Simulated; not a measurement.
# Si2BeN2, BLYP: a self-consistent calculation at fixed positions

Program: an electronic-structure code (development build), plane waves with its own PAW datasets. The cell is a known structure type with other elements put in, at an estimated volume. It was generated, and needn't be a real material.

## Input

Lengths are in Å, energies in eV and positions fractional. Keys for the starting density, mixing and convergence are left out.

```yaml
crystal:
  lattice:
    - [0.0, 3.511194, 0.0]
    - [3.511194, 0.0, 0.0]
    - [1.755597, 1.755597, -4.047141]
  atoms:
    - { symbol: Si, position: [0.375, 0.375, 0.25] }
    - { symbol: Si, position: [0.625, 0.625, 0.75] }
    - { symbol: Be, position: [0.0, 0.0, 0.0] }
    - { symbol: "N", position: [0.75, 0.25, 0.5] }
    - { symbol: "N", position: [0.25, 0.75, 0.5] }
kpoints:
  mp_grid: { grid: [6, 6, 5], shift: [0.0, 0.0, 0.0] }
magnetization:
  spin_polarized: false
scf:
  occupations: { method: gaussian, width: 0.1605 }
  lower_state_search: "off"
hamiltonian:
  pseudopotentials: { kind: paw }
  xc: blyp
basis:
  ecutwfc: 420
```

## Result

- Free energy: -2137.8740 eV per cell, -427.5748 eV per atom (its zero depends on the PAW datasets)
- Energy extrapolated to zero smearing: -2137.8621 eV per cell
- Valence electrons: 20
- k-points at the start of the run: 55
- Spin: not polarised

Electrons near each atom are the smooth valence density's integral over a sphere (radii in Å: Si 1.40, Be 1.31, N 1.02). The spheres may overlap, only waves up to 11 Å⁻¹ are summed, and the values aren't ionic charges.

| Atom | Electrons |
|---|---|
| Si 1 | 4.25 |
| Si 2 | 4.25 |
| Be 3 | 1.52 |
| N 4 | 4.97 |
| N 5 | 4.97 |

Long-wave Fourier components of the smooth valence density, as its integral over the cell times exp(-iG·r), in electrons:

| h k l | d, Å | Re | Im |
|---|---|---|---|
| 0 0 1 | 4.047 | -7.11 | 0.00 |
| 0 1 0 | 3.221 | -1.31 | 0.00 |
| 0 1 1 | 3.221 | -1.31 | 0.00 |
| 1 0 0 | 3.221 | -1.31 | 0.00 |
| 1 0 1 | 3.221 | -1.31 | 0.00 |
| 1 1 1 | 2.483 | -4.56 | 0.00 |
| 1 -1 0 | 2.483 | -4.57 | 0.00 |
| 0 1 2 | 2.139 | 0.21 | 0.00 |
| 0 1 -1 | 2.139 | 0.21 | 0.00 |
| 1 0 2 | 2.139 | 0.21 | 0.00 |
| 1 0 -1 | 2.139 | 0.21 | 0.00 |
| 1 1 0 | 2.116 | 4.85 | 0.00 |
| 1 1 2 | 2.116 | 4.85 | 0.00 |
| 1 -1 1 | 2.116 | 4.85 | 0.00 |

This state isn't known to be the ground state.
